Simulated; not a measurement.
# N4Be4Ca2MgPt3, revPBE: a self-consistent calculation at fixed positions

Program: an electronic-structure code (development build), plane waves with its own PAW datasets. The cell is a stack of two films. It was generated, and needn't be a real material.

## Input

Lengths are in Å, energies in eV and positions fractional. Keys for the starting density, mixing and convergence are left out.

```yaml
crystal:
  lattice:
    - [5.307986, 0.00424, -0.002182]
    - [-2.419501, 4.72327, -0.001483]
    - [-0.002983, -0.003811, 7.262804]
  atoms:
    - { symbol: "N", position: [0.786777, 0.940092, 0.49621] }
    - { symbol: "N", position: [0.179797, 0.478412, 0.392793] }
    - { symbol: "N", position: [0.850853, 0.522382, 0.102569] }
    - { symbol: "N", position: [0.539958, 0.041951, 0.180596] }
    - { symbol: Be, position: [0.132478, 0.631986, 0.184994] }
    - { symbol: Be, position: [0.529752, 0.248621, 0.082337] }
    - { symbol: Be, position: [0.481807, 0.821881, 0.351452] }
    - { symbol: Be, position: [0.165562, 0.212951, 0.491722] }
    - { symbol: Ca, position: [0.005187, 0.098736, 0.161256] }
    - { symbol: Ca, position: [0.700058, 0.419502, 0.438931] }
    - { symbol: Mg, position: [0.35563, 0.863746, 0.809691] }
    - { symbol: Pt, position: [0.87441, 0.424393, 0.807425] }
    - { symbol: Pt, position: [0.817868, 0.88331, 0.84484] }
    - { symbol: Pt, position: [0.340869, 0.389127, 0.817379] }
kpoints:
  mp_grid: { grid: [4, 4, 3], shift: [0.0, 0.0, 0.5] }
magnetization:
  spin_polarized: false
scf:
  occupations: { method: fermi_dirac }
  lower_state_search: "off"
hamiltonian:
  pseudopotentials: { kind: paw }
  xc: revpbe
basis:
  ecutwfc: 420
```

## Result

- Free energy: -45079.8439 eV per cell, -3219.9888 eV per atom (its zero depends on the PAW datasets)
- Energy extrapolated to zero smearing: -45079.7664 eV per cell
- Valence electrons: 112
- k-points at the start of the run: 26
- Spin: not polarised

Electrons near each atom are the smooth valence density's integral over a sphere (radii in Å: N 1.02, Be 1.31, Ca 1.40, Mg 1.40, Pt 1.40). The spheres may overlap, only waves up to 11 Å⁻¹ are summed, and the values aren't ionic charges.

| Atom | Electrons |
|---|---|
| N 1 | 4.66 |
| N 2 | 4.96 |
| N 3 | 4.96 |
| N 4 | 5.10 |
| Be 5 | 3.37 |
| Be 6 | 4.26 |
| Be 7 | 3.08 |
| Be 8 | 2.81 |
| Ca 9 | 8.81 |
| Ca 10 | 8.61 |
| Mg 11 | 9.30 |
| Pt 12 | 17.15 |
| Pt 13 | 17.05 |
| Pt 14 | 17.13 |

Long-wave Fourier components of the smooth valence density, as its integral over the cell times exp(-iG·r), in electrons:

| h k l | d, Å | Re | Im |
|---|---|---|---|
| 0 0 1 | 7.263 | 18.4 | 27.9 |
| 1 0 0 | 4.726 | 8.77 | 14.9 |
| 0 1 0 | 4.725 | -8.61 | -7.97 |
| 1 -1 0 | 4.527 | 3.55 | 6.12 |
| 1 0 -1 | 3.963 | 5.19 | 0.93 |
| 0 1 -1 | 3.963 | 9.15 | 9.65 |
| 1 0 1 | 3.959 | 4.10 | -1.42 |
| 0 1 1 | 3.959 | 0.62 | -7.15 |
| 1 -1 -1 | 3.842 | 5.63 | -4.64 |
| 1 -1 1 | 3.842 | 0.62 | 5.40 |
| 0 0 2 | 3.631 | -22.5 | 30.2 |
| 1 0 -2 | 2.881 | 0.87 | 9.81 |
| 0 1 -2 | 2.881 | 3.65 | 12.9 |
| 0 1 2 | 2.878 | -2.98 | -9.21 |

This state isn't known to be the ground state.
